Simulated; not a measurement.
# Pd4As4Te4, a composed functional: a self-consistent calculation at fixed positions

Program: an electronic-structure code (development build), plane waves with its own PAW datasets. The cell is a known structure type with other elements put in, then strained and with its atoms displaced. It was generated, and needn't be a real material.

## Input

Lengths are in Å, energies in eV and positions fractional. Keys for the starting density, mixing and convergence are left out.

```yaml
crystal:
  lattice:
    - [7.202937, -0.001376, -0.005872]
    - [-0.000734, 3.828972, 0.005674]
    - [-0.007702, 0.013961, 9.452861]
  atoms:
    - { symbol: Pd, position: [0.2073, 0.245684, 0.340169] }
    - { symbol: Pd, position: [0.272641, 0.742997, 0.840584] }
    - { symbol: Pd, position: [0.70536, 0.261907, 0.156106] }
    - { symbol: Pd, position: [0.775746, 0.767333, 0.659314] }
    - { symbol: As, position: [0.074596, 0.251478, 0.049715] }
    - { symbol: As, position: [0.397849, 0.742146, 0.533664] }
    - { symbol: As, position: [0.59779, 0.264986, 0.459672] }
    - { symbol: As, position: [0.910327, 0.77938, 0.963057] }
    - { symbol: Te, position: [0.090664, 0.223622, 0.643065] }
    - { symbol: Te, position: [0.390514, 0.748636, 0.132124] }
    - { symbol: Te, position: [0.582964, 0.226619, 0.842593] }
    - { symbol: Te, position: [0.913959, 0.724507, 0.353432] }
kpoints:
  mp_grid: { grid: [3, 5, 2], shift: [0.0, 0.0, 0.5] }
magnetization:
  spin_polarized: false
scf:
  occupations: { method: fermi_dirac }
  lower_state_search: "off"
hamiltonian:
  pseudopotentials: { kind: paw }
  xc: { exchange: { slater: 0.52, rpw86: 0.48 }, correlation: lda }
basis:
  ecutwfc: 420
```

## Result

- Free energy: -75009.2671 eV per cell, -6250.7723 eV per atom (its zero depends on the PAW datasets)
- Energy extrapolated to zero smearing: -75009.1330 eV per cell
- Valence electrons: 196
- k-points at the start of the run: 15
- Spin: not polarised

Electrons near each atom are the smooth valence density's integral over a sphere (radii in Å: Pd 1.40, As 1.40, Te 1.40). The spheres may overlap, only waves up to 11 Å⁻¹ are summed, and the values aren't ionic charges.

| Atom | Electrons |
|---|---|
| Pd 1 | 17.16 |
| Pd 2 | 17.16 |
| Pd 3 | 17.10 |
| Pd 4 | 17.15 |
| As 5 | 14.11 |
| As 6 | 13.98 |
| As 7 | 13.97 |
| As 8 | 14.08 |
| Te 9 | 14.02 |
| Te 10 | 14.02 |
| Te 11 | 14.01 |
| Te 12 | 14.03 |

Long-wave Fourier components of the smooth valence density, as its integral over the cell times exp(-iG·r), in electrons:

| h k l | d, Å | Re | Im |
|---|---|---|---|
| 0 0 1 | 9.453 | -0.02 | -0.26 |
| 1 0 0 | 7.203 | 2.61 | -1.57 |
| 1 0 -1 | 5.734 | 8.72 | 2.16 |
| 1 0 1 | 5.725 | 7.14 | -3.03 |
| 0 0 2 | 4.726 | 6.68 | -2.18 |
| 1 0 -2 | 3.955 | -13.1 | -0.74 |
| 1 0 2 | 3.949 | 13.4 | 0.02 |
| 0 1 0 | 3.829 | 2.20 | -0.07 |
| 2 0 0 | 3.602 | -12.4 | -3.63 |
| 0 1 1 | 3.553 | -19.2 | 7.28 |
| 0 1 -1 | 3.545 | 23.9 | -4.69 |
| 1 -1 0 | 3.381 | -0.75 | -0.33 |
| 1 1 0 | 3.380 | 5.28 | 1.46 |
| 2 0 -1 | 3.367 | 0.17 | 3.70 |

This state isn't known to be the ground state.
